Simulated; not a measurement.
# H2AlSi2, r2SCAN: a self-consistent calculation at fixed positions

Program: an electronic-structure code (development build), plane waves with its own PAW datasets. The cell is a known structure type with other elements put in, at an estimated volume. It was generated, and needn't be a real material.

## Input

Lengths are in Å, energies in eV and positions fractional. Keys for the starting density, mixing and convergence are left out.

```yaml
crystal:
  lattice:
    - [3.091596, 0.0, 0.0]
    - [1.545798, -5.815911, 0.0]
    - [0.0, 0.0, -3.123382]
  atoms:
    - { symbol: H, position: [0.14686, 0.70628, 0.0] }
    - { symbol: H, position: [0.85314, 0.29372, 0.0] }
    - { symbol: Al, position: [0.5, 0.0, 0.5] }
    - { symbol: Si, position: [0.29401, 0.41198, 0.5] }
    - { symbol: Si, position: [0.70599, 0.58802, 0.5] }
kpoints:
  mp_grid: { grid: [6, 3, 6], shift: [0.0, 0.5, 0.5] }
magnetization:
  spin_polarized: false
scf:
  occupations: { method: fermi_dirac }
  lower_state_search: "off"
hamiltonian:
  pseudopotentials: { kind: paw }
  xc: r2scan
basis:
  ecutwfc: 500
```

## Result

- Free energy: -1841.7574 eV per cell, -368.3515 eV per atom (its zero depends on the PAW datasets)
- Energy extrapolated to zero smearing: -1841.7352 eV per cell
- Valence electrons: 13
- k-points at the start of the run: 30
- Spin: not polarised

Electrons near each atom are the smooth valence density's integral over a sphere (radii in Å: H 0.66, Al 1.40, Si 1.40). The spheres may overlap, only waves up to 11 Å⁻¹ are summed, and the values aren't ionic charges.

| Atom | Electrons |
|---|---|
| H 1 | 0.54 |
| H 2 | 0.54 |
| Al 3 | 2.02 |
| Si 4 | 4.44 |
| Si 5 | 4.44 |

Long-wave Fourier components of the smooth valence density, as its integral over the cell times exp(-iG·r), in electrons:

| h k l | d, Å | Re | Im |
|---|---|---|---|
| 0 1 0 | 5.816 | -3.50 | 0.00 |
| 0 0 1 | 3.123 | -1.90 | 0.00 |
| 1 0 0 | 2.988 | -0.24 | 0.00 |
| 1 1 0 | 2.988 | -0.24 | 0.00 |
| 0 2 0 | 2.908 | 0.25 | 0.00 |
| 0 1 1 | 2.752 | 1.01 | 0.00 |
| 0 1 -1 | 2.752 | 1.01 | 0.00 |
| 1 2 0 | 2.417 | -0.45 | 0.00 |
| 1 -1 0 | 2.417 | -0.43 | 0.00 |
| 1 0 1 | 2.159 | 0.67 | 0.00 |
| 1 0 -1 | 2.159 | 0.67 | 0.00 |
| 1 1 1 | 2.159 | 0.68 | 0.00 |
| 1 1 -1 | 2.159 | 0.68 | 0.00 |
| 0 2 1 | 2.128 | -0.99 | 0.00 |

This state isn't known to be the ground state.
